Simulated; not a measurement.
# Cu2C2O6, PBE: a self-consistent calculation at fixed positions

Program: an electronic-structure code (development build), plane waves with its own PAW datasets. The cell is strained, with displaced atoms. It was generated, and needn't be a real material.

## Input

Lengths are in Å, energies in eV and positions fractional. Keys for the starting density, mixing and convergence are left out.

```yaml
crystal:
  lattice:
    - [4.739132, 0.022021, -0.003087]
    - [-2.350495, 4.197886, 0.025773]
    - [-0.016035, -2.775826, 5.282979]
  atoms:
    - { symbol: Cu, position: [0.00318, 0.000364, 0.998368] }
    - { symbol: Cu, position: [0.499804, 0.996493, 0.49801] }
    - { symbol: C, position: [0.247296, 0.496861, 0.749793] }
    - { symbol: C, position: [0.756438, 0.50569, 0.252837] }
    - { symbol: O, position: [0.514935, 0.495511, 0.747464] }
    - { symbol: O, position: [0.244507, 0.763626, 0.74743] }
    - { symbol: O, position: [0.986142, 0.237656, 0.751935] }
    - { symbol: O, position: [0.482733, 0.496949, 0.24882] }
    - { symbol: O, position: [0.750478, 0.234931, 0.252513] }
    - { symbol: O, position: [0.018391, 0.769265, 0.248364] }
kpoints:
  mp_grid: { grid: [5, 5, 4], shift: [0.0, 0.0, 0.5] }
magnetization:
  spin_polarized: false
scf:
  occupations: { method: fermi_dirac }
  lower_state_search: "off"
hamiltonian:
  pseudopotentials: { kind: paw }
  xc: pbe
basis:
  ecutwfc: 420
```

## Result

- Free energy: -17151.4213 eV per cell, -1715.1421 eV per atom (its zero depends on the PAW datasets)
- Energy extrapolated to zero smearing: -17151.3145 eV per cell
- Valence electrons: 82
- k-points at the start of the run: 50
- Spin: not polarised

Electrons near each atom are the smooth valence density's integral over a sphere (radii in Å: Cu 1.40, C 1.06, O 0.95). The spheres may overlap, only waves up to 11 Å⁻¹ are summed, and the values aren't ionic charges.

| Atom | Electrons |
|---|---|
| Cu 1 | 18.16 |
| Cu 2 | 18.15 |
| C 3 | 6.05 |
| C 4 | 5.98 |
| O 5 | 5.92 |
| O 6 | 5.89 |
| O 7 | 5.93 |
| O 8 | 5.91 |
| O 9 | 5.89 |
| O 10 | 5.90 |

Long-wave Fourier components of the smooth valence density, as its integral over the cell times exp(-iG·r), in electrons:

| h k l | d, Å | Re | Im |
|---|---|---|---|
| 0 0 1 | 5.299 | -0.16 | -0.04 |
| 0 1 -1 | 4.057 | -0.09 | -0.10 |
| 1 0 0 | 4.016 | 0.33 | -0.56 |
| 1 -1 0 | 3.989 | -0.02 | -0.23 |
| 0 1 0 | 3.737 | 18.4 | 0.09 |
| 1 0 -1 | 3.669 | 18.6 | -0.80 |
| 1 -1 1 | 3.643 | 18.7 | -0.24 |
| 1 0 1 | 2.875 | 39.1 | 0.12 |
| 0 1 -2 | 2.873 | 38.6 | -0.31 |
| 1 -1 -1 | 2.868 | 38.9 | -0.77 |
| 0 0 2 | 2.649 | -0.60 | 0.51 |
| 0 1 1 | 2.551 | 0.20 | -0.57 |
| 1 0 -2 | 2.518 | 0.08 | -0.25 |
| 1 -1 2 | 2.507 | -0.15 | 0.01 |

This state isn't known to be the ground state.
